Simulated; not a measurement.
# O6TiAg, PBE: a self-consistent calculation at fixed positions

Program: an electronic-structure code (development build), plane waves with its own PAW datasets. The cell is a known structure type with other elements put in, at an estimated volume. It was generated, and needn't be a real material.

## Input

Lengths are in Å, energies in eV and positions fractional. Keys for the starting density, mixing and convergence are left out.

```yaml
crystal:
  lattice:
    - [4.747384, 0.0, 0.0]
    - [-2.263509, 4.174073, 0.0]
    - [-0.115722, -2.757375, 4.432208]
  atoms:
    - { symbol: O, position: [0.5802, 0.4397, 0.7236] }
    - { symbol: O, position: [0.4198, 0.5603, 0.2764] }
    - { symbol: Ti, position: [0.5, 0.0, 0.5] }
    - { symbol: O, position: [0.2685, 0.8775, 0.7277] }
    - { symbol: O, position: [0.7315, 0.1225, 0.2723] }
    - { symbol: O, position: [0.8632, 0.1258, 0.7329] }
    - { symbol: O, position: [0.1368, 0.8742, 0.2671] }
    - { symbol: Ag, position: [0.0, 0.0, 0.0] }
kpoints:
  mp_grid: { grid: [5, 5, 4], shift: [0.0, 0.5, 0.5] }
magnetization:
  spin_polarized: false
scf:
  occupations: { method: fermi_dirac, width: 0.0596 }
  lower_state_search: "off"
hamiltonian:
  pseudopotentials: { kind: paw }
  xc: pbe
basis:
  ecutwfc: 420
```

## Result

- Free energy: -13478.9900 eV per cell, -1684.8737 eV per atom (its zero depends on the PAW datasets)
- Energy extrapolated to zero smearing: -13478.9198 eV per cell
- Valence electrons: 67
- k-points at the start of the run: 50
- Spin: not polarised

Electrons near each atom are the smooth valence density's integral over a sphere (radii in Å: O 0.95, Ti 1.40, Ag 1.40). The spheres may overlap, only waves up to 11 Å⁻¹ are summed, and the values aren't ionic charges.

| Atom | Electrons |
|---|---|
| O 1 | 5.58 |
| O 2 | 5.58 |
| Ti 3 | 15.06 |
| O 4 | 5.58 |
| O 5 | 5.58 |
| O 6 | 5.60 |
| O 7 | 5.60 |
| Ag 8 | 18.60 |

Long-wave Fourier components of the smooth valence density, as its integral over the cell times exp(-iG·r), in electrons:

| h k l | d, Å | Re | Im |
|---|---|---|---|
| 0 0 1 | 4.432 | 1.73 | 0.00 |
| 0 1 -1 | 3.976 | 1.72 | 0.00 |
| 1 0 0 | 3.975 | 2.38 | 0.00 |
| 1 -1 0 | 3.912 | 3.57 | 0.00 |
| 0 1 0 | 3.544 | 26.5 | 0.00 |
| 1 0 -1 | 3.544 | 24.9 | 0.00 |
| 1 -1 1 | 3.460 | 25.3 | 0.00 |
| 0 1 -2 | 2.593 | 14.2 | 0.00 |
| 1 0 1 | 2.593 | 16.2 | 0.00 |
| 1 -1 -1 | 2.591 | 14.4 | 0.00 |
| 1 1 -1 | 2.429 | 7.61 | 0.00 |
| 1 -2 1 | 2.373 | 5.99 | 0.00 |
| 2 -1 0 | 2.373 | 5.05 | 0.00 |
| 0 1 1 | 2.249 | 6.49 | 0.00 |

This state isn't known to be the ground state.
